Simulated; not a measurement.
# YCo2Si2, LDA with spin-orbit coupling: a self-consistent calculation at fixed positions

Program: an electronic-structure code (development build), plane waves with its own PAW datasets. The cell is a known structure type with other elements put in, then strained and with its atoms displaced. It was generated, and needn't be a real material.

## Input

Lengths are in Å, energies in eV and positions fractional. Keys for the starting density, mixing and convergence are left out.

```yaml
crystal:
  lattice:
    - [0.032924, 3.994176, 0.044971]
    - [4.100116, 0.032924, 0.006961]
    - [2.058364, 1.960858, -4.857349]
  atoms:
    - { symbol: "Y", position: [0.029077, 0.97346, 0.025469] }
    - { symbol: Co, position: [0.726527, 0.303791, 0.515015], spin: 3, spin_axis: [0.36573, 0.3484, -0.86305] }
    - { symbol: Co, position: [0.245447, 0.777552, 0.498048], spin: 3, spin_axis: [0.36573, 0.3484, -0.86305] }
    - { symbol: Si, position: [0.351084, 0.411281, 0.255803] }
    - { symbol: Si, position: [0.601643, 0.630948, 0.740077] }
kpoints:
  mp_grid: { grid: [5, 5, 4], shift: [0.5, 0.5, 0.0] }
magnetization:
  noncollinear: true
  spin_orbit: true
scf:
  occupations: { method: fermi_dirac }
hamiltonian:
  pseudopotentials: { kind: paw_fr }
  xc: lda
basis:
  ecutwfc: 420
```

## Result

- Free energy: -15092.9836 eV per cell, -3018.5967 eV per atom (its zero depends on the PAW datasets)
- Energy extrapolated to zero smearing: -15092.9176 eV per cell
- Valence electrons: 53
- k-points at the start of the run: 100
- Spin: spinor wavefunctions, with every site's spin moment under 0.01 μB

Electrons near each atom are the smooth valence density's integral over a sphere (radii in Å: Y 1.40, Co 1.39, Si 1.40). The spheres may overlap, only waves up to 11 Å⁻¹ are summed, and the values aren't ionic charges.

| Atom | Electrons |
|---|---|
| Y 1 | 8.90 |
| Co 2 | 16.97 |
| Co 3 | 16.93 |
| Si 4 | 3.64 |
| Si 5 | 3.84 |

Long-wave Fourier components of the smooth valence density, as its integral over the cell times exp(-iG·r), in electrons:

| h k l | d, Å | Re | Im |
|---|---|---|---|
| 0 0 1 | 4.882 | -22.5 | -0.04 |
| 0 1 0 | 3.784 | 1.50 | 2.09 |
| 0 1 1 | 3.776 | 8.15 | -0.79 |
| 1 0 0 | 3.725 | 2.30 | -1.74 |
| 1 0 1 | 3.668 | 3.96 | -2.58 |
| 1 1 1 | 2.884 | -17.3 | 4.35 |
| 1 -1 0 | 2.838 | -16.6 | -9.37 |
| 0 1 -1 | 2.553 | 5.49 | 1.12 |
| 1 0 -1 | 2.551 | 7.71 | 0.35 |
| 0 1 2 | 2.545 | 1.09 | 0.72 |
| 1 1 0 | 2.503 | 26.6 | -3.88 |
| 1 0 2 | 2.496 | 5.46 | -1.81 |
| 1 -1 -1 | 2.468 | 24.2 | 7.48 |
| 1 1 2 | 2.464 | 25.1 | -6.87 |

This state isn't known to be the ground state.
